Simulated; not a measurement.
# Cl6Ga, r2SCANh: a self-consistent calculation at fixed positions

Program: an electronic-structure code (development build), plane waves with its own PAW datasets. The cell is a crystal's, with a point defect. It was generated, and needn't be a real material.

## Input

Lengths are in Å, energies in eV and positions fractional. Keys for the starting density, mixing and convergence are left out.

```yaml
crystal:
  lattice:
    - [0.012302, 6.621429, -0.005879]
    - [5.783121, -3.299994, 0.01152]
    - [-1.805556, 3.312286, -5.546663]
  atoms:
    - { symbol: Cl, position: [0.731754, 0.004007, 0.000943] }
    - { symbol: Cl, position: [0.267003, 0.998875, 0.994512] }
    - { symbol: Cl, position: [0.297342, 0.175255, 0.553246] }
    - { symbol: Cl, position: [0.688643, 0.825662, 0.437403] }
    - { symbol: Cl, position: [0.17881, 0.540324, 0.18141] }
    - { symbol: Cl, position: [0.825192, 0.428585, 0.794205] }
    - { symbol: Ga, position: [0.356161, 0.915698, 0.228905] }
kpoints:
  mp_grid: { grid: [2, 2, 2], shift: [0, 0, 0] }
magnetization:
  spin_polarized: false
scf:
  occupations: { method: fermi_dirac }
hamiltonian:
  pseudopotentials: { kind: paw }
  xc: r2scanh
basis:
  ecutwfc: 500
```

## Result

The hybrid ran on the mesh above. Its free energy and density were then corrected to a 4×3×3 mesh, by adding the change that an r2SCAN run showed between the two meshes.

- Free energy: -10291.3742 eV per cell, -1470.1963 eV per atom (its zero depends on the PAW datasets)
- Valence electrons: 55
- k-points at the start of the run: 8
- Spin: not polarised

Electrons near each atom are the smooth valence density's integral over a sphere (radii in Å: Cl 1.28, Ga 1.40). The spheres may overlap, only waves up to 11 Å⁻¹ are summed, and the values aren't ionic charges.

| Atom | Electrons |
|---|---|
| Cl 1 | 6.15 |
| Cl 2 | 6.04 |
| Cl 3 | 6.30 |
| Cl 4 | 5.85 |
| Cl 5 | 6.22 |
| Cl 6 | 5.81 |
| Ga 7 | 12.78 |

Long-wave Fourier components of the smooth valence density, as its integral over the cell times exp(-iG·r), in electrons:

| h k l | d, Å | Re | Im |
|---|---|---|---|
| 0 0 1 | 5.541 | 6.05 | -11.0 |
| 0 1 0 | 5.500 | 15.4 | 4.48 |
| 1 0 0 | 5.421 | -6.94 | -9.10 |
| 1 -1 1 | 5.411 | -6.50 | 9.38 |
| 1 0 1 | 4.758 | -10.7 | 5.53 |
| 1 -1 0 | 4.741 | -11.7 | -2.79 |
| 0 1 -1 | 4.706 | -8.25 | 9.79 |
| 0 1 1 | 3.408 | 12.9 | -7.29 |
| 1 -1 2 | 3.353 | 15.0 | 5.91 |
| 1 0 -1 | 3.351 | 13.1 | -7.35 |
| 1 1 0 | 3.339 | -10.7 | -9.62 |
| 1 -2 1 | 3.329 | -8.94 | 8.77 |
| 2 -1 1 | 3.311 | 17.0 | -1.18 |
| 1 0 2 | 2.893 | -8.63 | 6.65 |

This state isn't known to be the ground state.
